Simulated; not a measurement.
# RhI6, r2SCAN: a self-consistent calculation at fixed positions

Program: an electronic-structure code (development build), plane waves with its own PAW datasets. The system is an isolated atom, molecule or cluster in a periodic box.

## Input

Lengths are in Å, energies in eV and positions fractional. Keys for the starting density, mixing and convergence are left out.

```yaml
crystal:
  lattice:
    - [13.985804, 0.0, 0.0]
    - [0.0, 13.152924, 0.0]
    - [0.0, 0.0, 13.946993]
  atoms:
    - { symbol: Rh, position: [0.498802779, 0.499822672, 0.498279623], spin: 1 }
    - { symbol: I, position: [0.436726353, 0.399722547, 0.353079567] }
    - { symbol: I, position: [0.647900248, 0.379133224, 0.503244475] }
    - { symbol: I, position: [0.568221564, 0.605278814, 0.646920433] }
    - { symbol: I, position: [0.352099752, 0.625604287, 0.487453675] }
    - { symbol: I, position: [0.401256116, 0.374395713, 0.606434169] }
    - { symbol: I, position: [0.58990922, 0.615787698, 0.386411753] }
kpoints:
  mp_grid: { grid: [1, 1, 1], shift: [0.0, 0.0, 0.0] }
magnetization:
  spin_polarized: true
scf:
  occupations: { method: gaussian, width: 0.0354 }
hamiltonian:
  pseudopotentials: { kind: paw }
  xc: r2scan
total_charge: -1
basis:
  ecutwfc: 500
```

## Result

- Free energy: -51586.4830 eV per cell, -7369.4976 eV per atom (its zero depends on the PAW datasets)
- Energy extrapolated to zero smearing: -51586.4704 eV per cell
- Valence electrons: 120
- k-points at the start of the run: 1
- Spin: collinear
- Total spin moment of the cell: about 2.0 μB

Electrons near each atom are the smooth valence density's integral over a sphere (radii in Å: Rh 1.40, I 1.40). The spheres may overlap, only waves up to 11 Å⁻¹ are summed, and the values aren't ionic charges. The spin moments are the program's own, from other spheres that don't overlap.

| Atom | Electrons | Spin moment, μB |
|---|---|---|
| Rh 1 | 16.43 | -0.02 |
| I 2 | 15.07 | 0.19 |
| I 3 | 15.06 | 0.17 |
| I 4 | 15.05 | 0.17 |
| I 5 | 15.06 | 0.17 |
| I 6 | 15.05 | 0.20 |
| I 7 | 15.07 | 0.20 |

Long-wave Fourier components of the smooth valence density, as its integral over the cell times exp(-iG·r), in electrons:

| h k l | d, Å | Re | Im |
|---|---|---|---|
| 1 0 0 | 13.986 | -94.6 | -0.43 |
| 0 0 1 | 13.947 | -95.5 | -1.67 |
| 0 1 0 | 13.153 | -90.7 | 0.02 |
| 1 0 1 | 9.876 | 73.7 | 2.29 |
| 1 0 -1 | 9.876 | 74.0 | -0.99 |
| 1 1 0 | 9.581 | 70.7 | -0.42 |
| 1 -1 0 | 9.581 | 74.8 | -0.04 |
| 0 1 1 | 9.569 | 72.3 | 2.21 |
| 0 1 -1 | 9.569 | 72.8 | -1.54 |
| 1 1 1 | 7.897 | -58.4 | -3.14 |
| 1 1 -1 | 7.897 | -63.5 | 2.88 |
| 1 -1 1 | 7.897 | -54.5 | -0.37 |
| 1 -1 -1 | 7.897 | -52.7 | 0.66 |
| 2 0 0 | 6.993 | 38.7 | 0.23 |

This state isn't known to be the ground state.
